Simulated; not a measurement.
# Sr2Rb2Br6, PBEsol: a self-consistent calculation at fixed positions

Program: an electronic-structure code (development build), plane waves with its own PAW datasets. The cell is a known structure type with other elements put in, at an estimated volume. It was generated, and needn't be a real material.

## Input

Lengths are in Å, energies in eV and positions fractional. Keys for the starting density, mixing and convergence are left out.

```yaml
crystal:
  lattice:
    - [7.613088, 0.0, 0.0]
    - [-3.806544, 6.593131, 0.0]
    - [0.0, 0.0, 6.45386]
  atoms:
    - { symbol: Sr, position: [0.0, 0.0, 0.0] }
    - { symbol: Sr, position: [0.0, 0.0, 0.5] }
    - { symbol: Rb, position: [0.3333, 0.6667, 0.75] }
    - { symbol: Rb, position: [0.6666, 0.3333, 0.25] }
    - { symbol: Br, position: [0.1666, 0.3332, 0.25] }
    - { symbol: Br, position: [0.8334, 0.1666, 0.75] }
    - { symbol: Br, position: [0.6668, 0.8334, 0.25] }
    - { symbol: Br, position: [0.8334, 0.6668, 0.75] }
    - { symbol: Br, position: [0.1666, 0.8334, 0.25] }
    - { symbol: Br, position: [0.3332, 0.1666, 0.75] }
kpoints:
  mp_grid: { grid: [3, 3, 3], shift: [0.0, 0.0, 0.0] }
magnetization:
  spin_polarized: false
scf:
  occupations: { method: fermi_dirac }
  lower_state_search: "off"
hamiltonian:
  pseudopotentials: { kind: paw }
  xc: pbesol
basis:
  ecutwfc: 420
```

## Result

- Free energy: -29854.0249 eV per cell, -2985.4025 eV per atom (its zero depends on the PAW datasets)
- Energy extrapolated to zero smearing: -29854.0249 eV per cell
- Valence electrons: 80
- k-points at the start of the run: 8
- Spin: not polarised

Electrons near each atom are the smooth valence density's integral over a sphere (radii in Å: Sr 1.40, Rb 1.40, Br 1.40). The spheres may overlap, only waves up to 11 Å⁻¹ are summed, and the values aren't ionic charges.

| Atom | Electrons |
|---|---|
| Sr 1 | 8.39 |
| Sr 2 | 8.39 |
| Rb 3 | 7.42 |
| Rb 4 | 7.42 |
| Br 5 | 6.19 |
| Br 6 | 6.19 |
| Br 7 | 6.19 |
| Br 8 | 6.19 |
| Br 9 | 6.19 |
| Br 10 | 6.19 |

Long-wave Fourier components of the smooth valence density, as its integral over the cell times exp(-iG·r), in electrons:

| h k l | d, Å | Re | Im |
|---|---|---|---|
| 0 1 0 | 6.593 | 15.0 | 0.00 |
| 1 0 0 | 6.593 | 15.0 | 0.00 |
| 1 -1 0 | 6.593 | 15.0 | 0.00 |
| 0 1 1 | 4.612 | -2.12 | 0.00 |
| 0 1 -1 | 4.612 | 2.12 | 0.00 |
| 1 0 1 | 4.612 | 2.12 | 0.00 |
| 1 0 -1 | 4.612 | -2.12 | 0.00 |
| 1 -1 1 | 4.612 | -2.12 | 0.00 |
| 1 -1 -1 | 4.612 | 2.12 | 0.00 |
| 1 1 0 | 3.807 | 14.3 | 0.00 |
| 1 -2 0 | 3.807 | 14.3 | 0.00 |
| 2 -1 0 | 3.807 | 14.3 | 0.01 |
| 0 2 0 | 3.297 | -4.46 | 0.00 |
| 2 0 0 | 3.297 | -4.45 | 0.00 |

This state isn't known to be the ground state.
